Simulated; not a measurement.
# Sr2Ni2O4, r2SCAN: a self-consistent calculation at fixed positions

Program: an electronic-structure code (development build), plane waves with its own PAW datasets. The cell is strained, with displaced atoms. It was generated, and needn't be a real material.

## Input

Lengths are in Å, energies in eV and positions fractional. Keys for the starting density, mixing and convergence are left out.

```yaml
crystal:
  lattice:
    - [3.549554, 0.054469, -0.032877]
    - [1.65034, -8.186867, 0.214809]
    - [0.035943, 0.110663, -4.054933]
  atoms:
    - { symbol: Sr, position: [0.317461, 0.346898, 0.760197] }
    - { symbol: Sr, position: [0.65894, 0.659141, 0.218876] }
    - { symbol: Ni, position: [0.099356, 0.877127, 0.716949] }
    - { symbol: Ni, position: [0.908046, 0.121428, 0.268535] }
    - { symbol: O, position: [0.988512, 0.099584, 0.75961] }
    - { symbol: O, position: [0.060472, 0.891211, 0.26293] }
    - { symbol: O, position: [0.160193, 0.63336, 0.755214] }
    - { symbol: O, position: [0.849481, 0.349962, 0.21962] }
kpoints:
  mp_grid: { grid: [5, 3, 5], shift: [0.0, 0.5, 0.0] }
magnetization:
  spin_polarized: false
scf:
  occupations: { method: fermi_dirac }
  lower_state_search: "off"
hamiltonian:
  pseudopotentials: { kind: paw }
  xc: r2scan
basis:
  ecutwfc: 500
```

## Result

- Free energy: -21079.7120 eV per cell, -2634.9640 eV per atom (its zero depends on the PAW datasets)
- Energy extrapolated to zero smearing: -21079.6525 eV per cell
- Valence electrons: 80
- k-points at the start of the run: 38
- Spin: not polarised

Electrons near each atom are the smooth valence density's integral over a sphere (radii in Å: Sr 1.40, Ni 1.38, O 0.95). The spheres may overlap, only waves up to 11 Å⁻¹ are summed, and the values aren't ionic charges.

| Atom | Electrons |
|---|---|
| Sr 1 | 8.12 |
| Sr 2 | 8.08 |
| Ni 3 | 18.05 |
| Ni 4 | 17.89 |
| O 5 | 5.67 |
| O 6 | 5.69 |
| O 7 | 5.66 |
| O 8 | 5.67 |

Long-wave Fourier components of the smooth valence density, as its integral over the cell times exp(-iG·r), in electrons:

| h k l | d, Å | Re | Im |
|---|---|---|---|
| 0 1 0 | 8.202 | 16.9 | 0.17 |
| 0 2 0 | 4.101 | -3.23 | 0.12 |
| 0 0 1 | 4.050 | -2.24 | -0.01 |
| 0 1 -1 | 3.713 | 7.42 | -0.62 |
| 0 1 1 | 3.554 | -17.3 | -2.16 |
| 1 0 0 | 3.489 | 33.3 | -2.59 |
| 1 1 0 | 3.447 | 34.7 | -1.82 |
| 1 -1 0 | 3.018 | 11.2 | 0.43 |
| 0 2 -1 | 2.964 | 16.6 | -3.16 |
| 1 2 0 | 2.937 | 20.6 | -0.90 |
| 0 2 1 | 2.805 | -17.8 | -0.26 |
| 0 3 0 | 2.734 | -4.88 | 0.22 |
| 1 0 1 | 2.681 | 22.9 | 1.93 |
| 1 1 1 | 2.631 | -19.8 | -2.53 |

This state isn't known to be the ground state.
